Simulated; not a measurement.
# Ru4Se8, r2SCAN: a self-consistent calculation at fixed positions

Program: an electronic-structure code (development build), plane waves with its own PAW datasets. The cell is strained, with displaced atoms. It was generated, and needn't be a real material.

## Input

Lengths are in Å, energies in eV and positions fractional. Keys for the starting density, mixing and convergence are left out.

```yaml
crystal:
  lattice:
    - [6.039932, -0.063601, 0.033964]
    - [-0.063601, 5.617599, -0.035747]
    - [0.033964, -0.035747, 5.66035]
  atoms:
    - { symbol: Ru, position: [0.965298, 0.011903, 0.984395] }
    - { symbol: Ru, position: [0.503226, 0.010609, 0.477769] }
    - { symbol: Ru, position: [0.496399, 0.474249, 0.025493] }
    - { symbol: Ru, position: [0.046566, 0.499968, 0.520494] }
    - { symbol: Se, position: [0.382167, 0.341303, 0.455058] }
    - { symbol: Se, position: [0.134708, 0.667119, 0.896477] }
    - { symbol: Se, position: [0.904857, 0.139366, 0.609072] }
    - { symbol: Se, position: [0.632667, 0.866001, 0.159065] }
    - { symbol: Se, position: [0.5777, 0.630302, 0.612198] }
    - { symbol: Se, position: [0.886868, 0.408818, 0.127447] }
    - { symbol: Se, position: [0.144522, 0.879606, 0.381586] }
    - { symbol: Se, position: [0.381279, 0.145248, 0.861984] }
kpoints:
  mp_grid: { grid: [3, 3, 3], shift: [0.5, 0.5, 0.0] }
magnetization:
  spin_polarized: false
scf:
  occupations: { method: fermi_dirac }
  lower_state_search: "off"
hamiltonian:
  pseudopotentials: { kind: paw }
  xc: r2scan
basis:
  ecutwfc: 500
```

## Result

- Free energy: -67384.9046 eV per cell, -5615.4087 eV per atom (its zero depends on the PAW datasets)
- Energy extrapolated to zero smearing: -67384.8708 eV per cell
- Valence electrons: 192
- k-points at the start of the run: 14
- Spin: not polarised

Electrons near each atom are the smooth valence density's integral over a sphere (radii in Å: Ru 1.40, Se 1.40). The spheres may overlap, only waves up to 11 Å⁻¹ are summed, and the values aren't ionic charges.

| Atom | Electrons |
|---|---|
| Ru 1 | 15.70 |
| Ru 2 | 16.45 |
| Ru 3 | 15.60 |
| Ru 4 | 15.80 |
| Se 5 | 16.34 |
| Se 6 | 15.51 |
| Se 7 | 15.59 |
| Se 8 | 15.71 |
| Se 9 | 15.50 |
| Se 10 | 15.38 |
| Se 11 | 15.48 |
| Se 12 | 15.61 |

Long-wave Fourier components of the smooth valence density, as its integral over the cell times exp(-iG·r), in electrons:

| h k l | d, Å | Re | Im |
|---|---|---|---|
| 1 0 0 | 6.038 | -3.29 | -7.65 |
| 0 0 1 | 5.660 | -7.62 | 0.90 |
| 0 1 0 | 5.616 | 1.25 | -2.93 |
| 1 -1 0 | 4.158 | 1.62 | 1.33 |
| 1 0 1 | 4.153 | 15.6 | 10.1 |
| 1 0 -1 | 4.106 | -2.15 | 7.58 |
| 1 1 0 | 4.069 | 1.36 | 5.16 |
| 0 1 -1 | 4.012 | -9.10 | 7.12 |
| 0 1 1 | 3.962 | 4.28 | 2.51 |
| 1 -1 1 | 3.378 | 5.85 | 0.45 |
| 1 -1 -1 | 3.324 | 6.86 | -11.7 |
| 1 1 -1 | 3.306 | 15.6 | -3.91 |
| 1 1 1 | 3.301 | 5.71 | 9.88 |
| 2 0 0 | 3.019 | 45.1 | 0.09 |

This state isn't known to be the ground state.
